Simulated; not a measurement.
# H4Ca8N4, a composed functional: a self-consistent calculation at fixed positions

Program: an electronic-structure code (development build), plane waves with its own PAW datasets. The cell matches entry 1541390 of the Crystallography Open Database, at 1.026 times its volume per atom.

## Input

Lengths are in Å, energies in eV and positions fractional. Keys for the starting density, mixing and convergence are left out.

```yaml
crystal:
  lattice:
    - [0.0, 5.10897063, 5.10897063]
    - [5.10897063, 0.0, 5.10897063]
    - [5.10897063, 5.10897063, 0.0]
  atoms:
    - { symbol: H, position: [0.0, 0.0, 0.0] }
    - { symbol: H, position: [0.5, 0.0, 0.0] }
    - { symbol: H, position: [0.0, 0.0, 0.5] }
    - { symbol: H, position: [0.0, 0.5, 0.0] }
    - { symbol: Ca, position: [0.25, 0.25, 0.25] }
    - { symbol: Ca, position: [0.25, 0.75, 0.75] }
    - { symbol: Ca, position: [0.25, 0.25, 0.75] }
    - { symbol: Ca, position: [0.75, 0.25, 0.75] }
    - { symbol: Ca, position: [0.75, 0.25, 0.25] }
    - { symbol: Ca, position: [0.75, 0.75, 0.75] }
    - { symbol: Ca, position: [0.25, 0.75, 0.25] }
    - { symbol: Ca, position: [0.75, 0.75, 0.25] }
    - { symbol: "N", position: [0.5, 0.5, 0.5] }
    - { symbol: "N", position: [0.0, 0.5, 0.5] }
    - { symbol: "N", position: [0.5, 0.5, 0.0] }
    - { symbol: "N", position: [0.5, 0.0, 0.5] }
kpoints:
  mp_grid: { grid: [3, 3, 3], shift: [0.0, 0.0, 0.0] }
magnetization:
  spin_polarized: false
scf:
  occupations: { method: fermi_dirac }
  lower_state_search: "off"
hamiltonian:
  pseudopotentials: { kind: paw }
  xc: { exchange: { rpbe: 0.86, rpw86: 0.14 }, correlation: pbe }
basis:
  ecutwfc: 420
```

## Result

- Free energy: -16203.1500 eV per cell, -1012.6969 eV per atom (its zero depends on the PAW datasets)
- Energy extrapolated to zero smearing: -16203.0910 eV per cell
- Valence electrons: 104
- k-points at the start of the run: 4
- Spin: not polarised

Electrons near each atom are the smooth valence density's integral over a sphere (radii in Å: H 0.66, Ca 1.40, N 1.02). The spheres may overlap, only waves up to 11 Å⁻¹ are summed, and the values aren't ionic charges.

| Atom | Electrons |
|---|---|
| H 1 | 0.65 |
| H 2 | 0.65 |
| H 3 | 0.65 |
| H 4 | 0.65 |
| Ca 5 | 8.51 |
| Ca 6 | 8.51 |
| Ca 7 | 8.51 |
| Ca 8 | 8.51 |
| Ca 9 | 8.51 |
| Ca 10 | 8.51 |
| Ca 11 | 8.51 |
| Ca 12 | 8.51 |
| N 13 | 4.64 |
| N 14 | 4.64 |
| N 15 | 4.64 |
| N 16 | 4.64 |

Long-wave Fourier components of the smooth valence density, as its integral over the cell times exp(-iG·r), in electrons:

| h k l | d, Å | Re | Im |
|---|---|---|---|
| 0 0 1 | 5.899 | -8.00 | 0.00 |
| 0 1 0 | 5.899 | -8.00 | 0.00 |
| 1 0 0 | 5.899 | -8.00 | 0.00 |
| 1 1 1 | 5.899 | 8.00 | 0.00 |
| 1 2 1 | 3.613 | 0.08 | 0.00 |
| 2 1 1 | 3.613 | 0.08 | 0.00 |
| 0 1 -1 | 3.613 | -0.08 | 0.00 |
| 1 0 -1 | 3.613 | -0.08 | 0.00 |
| 1 1 2 | 3.613 | 0.08 | 0.00 |
| 1 -1 0 | 3.613 | -0.08 | 0.00 |
| 0 1 2 | 3.081 | -5.62 | 0.00 |
| 0 2 1 | 3.081 | -5.62 | 0.00 |
| 1 0 2 | 3.081 | -5.62 | 0.00 |
| 1 1 -1 | 3.081 | 5.62 | 0.00 |

This state isn't known to be the ground state.
